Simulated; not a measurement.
# I3LaBe, r2SCAN: a self-consistent calculation at fixed positions

Program: an electronic-structure code (development build), plane waves with its own PAW datasets. The cell is a known structure type with other elements put in, at an estimated volume. It was generated, and needn't be a real material.

## Input

Lengths are in Å, energies in eV and positions fractional. Keys for the starting density, mixing and convergence are left out.

```yaml
crystal:
  lattice:
    - [5.254032, 0.0, 0.0]
    - [0.0, 5.254032, 0.0]
    - [0.0, 0.0, 5.254032]
  atoms:
    - { symbol: I, position: [0.5, 0.5, 0.0] }
    - { symbol: I, position: [0.0, 0.5, 0.5] }
    - { symbol: I, position: [0.5, 0.0, 0.5] }
    - { symbol: La, position: [0.0, 0.0, 0.0] }
    - { symbol: Be, position: [0.5, 0.5, 0.5] }
kpoints:
  mp_grid: { grid: [4, 4, 4], shift: [0.0, 0.0, 0.0] }
magnetization:
  spin_polarized: false
scf:
  occupations: { method: fermi_dirac }
  lower_state_search: "off"
hamiltonian:
  pseudopotentials: { kind: paw }
  xc: r2scan
basis:
  ecutwfc: 500
```

## Result

- Free energy: -28944.3164 eV per cell, -5788.8633 eV per atom (its zero depends on the PAW datasets)
- Energy extrapolated to zero smearing: -28944.2204 eV per cell
- Valence electrons: 64
- k-points at the start of the run: 10
- Spin: not polarised

Electrons near each atom are the smooth valence density's integral over a sphere (radii in Å: I 1.40, La 1.40, Be 1.31). The spheres may overlap, only waves up to 11 Å⁻¹ are summed, and the values aren't ionic charges.

| Atom | Electrons |
|---|---|
| I 1 | 15.16 |
| I 2 | 15.16 |
| I 3 | 15.16 |
| La 4 | 8.08 |
| Be 5 | 1.70 |

Long-wave Fourier components of the smooth valence density, as its integral over the cell times exp(-iG·r), in electrons:

| h k l | d, Å | Re | Im |
|---|---|---|---|
| 0 0 1 | 5.254 | -7.93 | 0.00 |
| 0 1 0 | 5.254 | -7.93 | 0.00 |
| 1 0 0 | 5.254 | -7.93 | 0.00 |
| 0 1 1 | 3.715 | -5.75 | 0.00 |
| 0 1 -1 | 3.715 | -5.75 | 0.00 |
| 1 0 1 | 3.715 | -5.75 | 0.00 |
| 1 0 -1 | 3.715 | -5.75 | 0.00 |
| 1 1 0 | 3.715 | -5.75 | 0.00 |
| 1 -1 0 | 3.715 | -5.75 | 0.00 |
| 1 1 1 | 3.033 | 34.2 | 0.00 |
| 1 1 -1 | 3.033 | 34.2 | 0.00 |
| 1 -1 1 | 3.033 | 34.2 | 0.00 |
| 1 -1 -1 | 3.033 | 34.2 | 0.00 |
| 0 0 2 | 2.627 | 30.2 | 0.00 |

This state isn't known to be the ground state.
